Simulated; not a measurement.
# Rh4Pd4Ir4, r2SCAN: a self-consistent calculation at fixed positions

Program: an electronic-structure code (development build), plane waves with its own PAW datasets. The cell is a known structure type with other elements put in, at an estimated volume. It was generated, and needn't be a real material.

## Input

Lengths are in Å, energies in eV and positions fractional. Keys for the starting density, mixing and convergence are left out.

```yaml
crystal:
  lattice:
    - [0.0, 4.63240709, 3.49688386]
    - [0.0, -4.63240709, 3.49688386]
    - [5.35069147, 0.0, -3.49688386]
  atoms:
    - { symbol: Rh, position: [0.698, 0.314, 0.966] }
    - { symbol: Rh, position: [0.348, 0.732, 0.034] }
    - { symbol: Rh, position: [0.482, 0.598, 0.534] }
    - { symbol: Rh, position: [0.064, 0.948, 0.466] }
    - { symbol: Pd, position: [0.8667, 0.53984, 0.73014] }
    - { symbol: Pd, position: [0.8097, 0.13656, 0.26986] }
    - { symbol: Pd, position: [0.88656, 0.0597, 0.76986] }
    - { symbol: Pd, position: [0.28984, 0.1167, 0.23014] }
    - { symbol: Ir, position: [0.64864, 0.6168, 0.26544] }
    - { symbol: Ir, position: [0.35136, 0.3832, 0.73456] }
    - { symbol: Ir, position: [0.1332, 0.60136, 0.23456] }
    - { symbol: Ir, position: [0.3668, 0.89864, 0.76544] }
kpoints:
  mp_grid: { grid: [4, 4, 4], shift: [0.0, 0.0, 0.5] }
magnetization:
  spin_polarized: false
scf:
  occupations: { method: fermi_dirac, width: 0.0146 }
  lower_state_search: "off"
hamiltonian:
  pseudopotentials: { kind: paw }
  xc: r2scan
basis:
  ecutwfc: 500
```

## Result

- Free energy: -101382.6068 eV per cell, -8448.5506 eV per atom (its zero depends on the PAW datasets)
- Energy extrapolated to zero smearing: -101382.6025 eV per cell
- Valence electrons: 208
- k-points at the start of the run: 15
- Spin: not polarised

Electrons near each atom are the smooth valence density's integral over a sphere (radii in Å: Rh 1.40, Pd 1.40, Ir 1.40). The spheres may overlap, only waves up to 11 Å⁻¹ are summed, and the values aren't ionic charges.

| Atom | Electrons |
|---|---|
| Rh 1 | 17.65 |
| Rh 2 | 17.65 |
| Rh 3 | 17.65 |
| Rh 4 | 17.65 |
| Pd 5 | 17.56 |
| Pd 6 | 17.56 |
| Pd 7 | 17.56 |
| Pd 8 | 17.56 |
| Ir 9 | 16.82 |
| Ir 10 | 16.82 |
| Ir 11 | 16.82 |
| Ir 12 | 16.82 |

Long-wave Fourier components of the smooth valence density, as its integral over the cell times exp(-iG·r), in electrons:

| h k l | d, Å | Re | Im |
|---|---|---|---|
| 0 1 0 | 4.949 | -5.03 | 6.64 |
| 0 1 -1 | 4.949 | -6.64 | -5.03 |
| 1 0 0 | 4.949 | -6.64 | -5.03 |
| 1 0 -1 | 4.949 | -5.03 | 6.64 |
| 1 -1 1 | 3.502 | -36.1 | 0.00 |
| 1 -1 -1 | 3.502 | -36.1 | 0.00 |
| 0 1 1 | 3.006 | -0.48 | -13.6 |
| 0 1 -2 | 3.006 | -13.6 | 0.48 |
| 1 0 1 | 3.006 | -13.6 | 0.48 |
| 1 0 -2 | 3.006 | -0.48 | -13.6 |
| 1 1 0 | 2.927 | 38.0 | -16.6 |
| 1 1 -2 | 2.927 | 38.0 | -16.6 |
| 0 2 -1 | 2.791 | 16.7 | -9.78 |
| 2 0 -1 | 2.791 | 16.7 | -9.78 |

This state isn't known to be the ground state.
